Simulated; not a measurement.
# Tl2Cl8O2, r2SCAN: a self-consistent calculation at fixed positions

Program: an electronic-structure code (development build), plane waves with its own PAW datasets. The cell is a known structure type with other elements put in, then strained and with its atoms displaced. It was generated, and needn't be a real material.

## Input

Lengths are in Å, energies in eV and positions fractional. Keys for the starting density, mixing and convergence are left out.

```yaml
crystal:
  lattice:
    - [6.384002, 0.054517, -0.022102]
    - [-0.300351, 7.32336, 0.024353]
    - [-2.169924, -1.790495, 6.782653]
  atoms:
    - { symbol: Tl, position: [0.072815, 0.266259, 0.20331] }
    - { symbol: Tl, position: [0.925634, 0.737292, 0.801807] }
    - { symbol: Cl, position: [0.831394, 0.112472, 0.336546] }
    - { symbol: Cl, position: [0.166776, 0.904422, 0.679512] }
    - { symbol: Cl, position: [0.813557, 0.134879, 0.875595] }
    - { symbol: Cl, position: [0.177166, 0.86588, 0.12345] }
    - { symbol: Cl, position: [0.355223, 0.280615, 0.514695] }
    - { symbol: Cl, position: [0.645916, 0.710157, 0.478582] }
    - { symbol: Cl, position: [0.337868, 0.312373, 0.06359] }
    - { symbol: Cl, position: [0.665016, 0.691864, 0.948749] }
    - { symbol: O, position: [0.020619, 0.486304, 0.264399] }
    - { symbol: O, position: [0.992638, 0.503701, 0.72979] }
kpoints:
  mp_grid: { grid: [3, 3, 3], shift: [0.5, 0.5, 0.5] }
magnetization:
  spin_polarized: false
scf:
  occupations: { method: fermi_dirac, width: 0.1139 }
  lower_state_search: "off"
hamiltonian:
  pseudopotentials: { kind: paw }
  xc: r2scan
basis:
  ecutwfc: 500
```

## Result

- Free energy: -32708.8253 eV per cell, -2725.7354 eV per atom (its zero depends on the PAW datasets)
- Energy extrapolated to zero smearing: -32708.3374 eV per cell
- Valence electrons: 94
- k-points at the start of the run: 14
- Spin: not polarised

Electrons near each atom are the smooth valence density's integral over a sphere (radii in Å: Tl 1.40, Cl 1.28, O 0.95). The spheres may overlap, only waves up to 11 Å⁻¹ are summed, and the values aren't ionic charges.

| Atom | Electrons |
|---|---|
| Tl 1 | 12.32 |
| Tl 2 | 11.95 |
| Cl 3 | 6.06 |
| Cl 4 | 6.06 |
| Cl 5 | 6.13 |
| Cl 6 | 6.15 |
| Cl 7 | 6.06 |
| Cl 8 | 6.05 |
| Cl 9 | 6.15 |
| Cl 10 | 6.15 |
| O 11 | 5.73 |
| O 12 | 5.54 |

Long-wave Fourier components of the smooth valence density, as its integral over the cell times exp(-iG·r), in electrons:

| h k l | d, Å | Re | Im |
|---|---|---|---|
| 0 1 0 | 7.093 | -2.80 | -0.87 |
| 0 0 1 | 6.781 | 7.61 | -0.48 |
| 1 0 0 | 6.052 | 27.6 | -0.10 |
| 0 1 -1 | 5.658 | 23.2 | 0.12 |
| 1 0 -1 | 5.454 | 17.0 | -0.24 |
| 1 -1 0 | 4.874 | 10.9 | 0.40 |
| 1 1 -1 | 4.556 | 12.6 | 0.17 |
| 0 1 1 | 4.385 | -19.7 | 2.00 |
| 1 1 0 | 4.375 | -13.7 | -0.03 |
| 1 -1 -1 | 4.124 | -17.8 | -0.29 |
| 1 0 1 | 3.938 | -3.58 | 0.25 |
| 1 -1 1 | 3.810 | 19.1 | -0.51 |
| 0 2 0 | 3.547 | -18.4 | 0.46 |
| 0 2 -1 | 3.525 | -9.66 | -0.09 |

This state isn't known to be the ground state.
